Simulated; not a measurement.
# S8Ge2Zn2Li4, r2SCAN: a self-consistent calculation at fixed positions

Program: an electronic-structure code (development build), plane waves with its own PAW datasets. The cell is a crystal's, with a point defect. It was generated, and needn't be a real material. It carries a charge of +2 e.

## Input

Lengths are in Å, energies in eV and positions fractional. Keys for the starting density, mixing and convergence are left out.

```yaml
crystal:
  lattice:
    - [6.033162, 0.013343, 0.005331]
    - [0.014013, 6.35125, -0.004604]
    - [-0.086174, -0.00573, 7.599232]
  atoms:
    - { symbol: S, position: [0.860541, 0.342645, 0.034612] }
    - { symbol: Ge, position: [0.305065, 0.683404, 0.531785] }
    - { symbol: Zn, position: [0.276542, 0.209569, 0.742966] }
    - { symbol: Zn, position: [0.78879, 0.80602, 0.282207] }
    - { symbol: S, position: [0.19385, 0.302681, 0.984471] }
    - { symbol: S, position: [0.699817, 0.669864, 0.535962] }
    - { symbol: S, position: [0.682509, 0.149606, 0.829062] }
    - { symbol: S, position: [0.233265, 0.827815, 0.280986] }
    - { symbol: S, position: [0.733385, 0.728517, 0.033993] }
    - { symbol: Ge, position: [0.144256, 0.381224, 0.533608] }
    - { symbol: S, position: [0.708518, 0.154814, 0.243168] }
    - { symbol: S, position: [0.222053, 0.828341, 0.736415] }
    - { symbol: Li, position: [0.325483, 0.209146, 0.304049] }
    - { symbol: Li, position: [0.787967, 0.795154, 0.78518] }
    - { symbol: Li, position: [0.287433, 0.693737, 0.992432] }
    - { symbol: Li, position: [0.818336, 0.315801, 0.492328] }
kpoints:
  mp_grid: { grid: [3, 3, 3], shift: [0.0, 0.5, 0.5] }
magnetization:
  spin_polarized: false
scf:
  occupations: { method: cold, width: 0.0399 }
  lower_state_search: "off"
hamiltonian:
  pseudopotentials: { kind: paw }
  xc: r2scan
total_charge: 2
basis:
  ecutwfc: 500
```

## Result

- Free energy: -23337.1550 eV per cell, -1458.5722 eV per atom (its zero depends on the PAW datasets)
- Energy extrapolated to zero smearing: -23337.1541 eV per cell
- Valence electrons: 110
- k-points at the start of the run: 14
- Spin: not polarised

Electrons near each atom are the smooth valence density's integral over a sphere (radii in Å: S 1.32, Ge 1.40, Zn 1.40, Li 1.40). The spheres may overlap, only waves up to 11 Å⁻¹ are summed, and the values aren't ionic charges.

| Atom | Electrons |
|---|---|
| S 1 | 5.33 |
| Ge 2 | 13.97 |
| Zn 3 | 11.92 |
| Zn 4 | 11.84 |
| S 5 | 5.59 |
| S 6 | 5.40 |
| S 7 | 5.13 |
| S 8 | 5.35 |
| S 9 | 5.43 |
| Ge 10 | 13.35 |
| S 11 | 5.33 |
| S 12 | 5.76 |
| Li 13 | 2.73 |
| Li 14 | 3.58 |
| Li 15 | 2.91 |
| Li 16 | 3.30 |

Long-wave Fourier components of the smooth valence density, as the integral over the cell of the density times exp(-iG·r), in electrons:

| h k l | d, Å | Re | Im |
|---|---|---|---|
| 0 0 1 | 7.599 | -17.0 | 4.50 |
| 0 1 0 | 6.351 | -5.31 | 4.17 |
| 1 0 0 | 6.033 | 5.03 | -13.6 |
| 0 1 -1 | 4.877 | -2.32 | -4.66 |
| 0 1 1 | 4.870 | 24.5 | -12.1 |
| 1 0 -1 | 4.749 | -22.5 | 20.2 |
| 1 0 1 | 4.701 | 20.5 | 14.9 |
| 1 1 0 | 4.384 | -15.6 | 3.47 |
| 1 -1 0 | 4.364 | 4.48 | 15.7 |
| 1 1 -1 | 3.811 | -5.04 | 1.82 |
| 0 0 2 | 3.800 | 3.11 | -3.60 |
| 1 -1 -1 | 3.796 | 3.07 | -12.5 |
| 1 1 1 | 3.783 | 3.32 | -3.65 |
| 1 -1 1 | 3.774 | 3.70 | -11.9 |

This state isn't known to be the ground state.
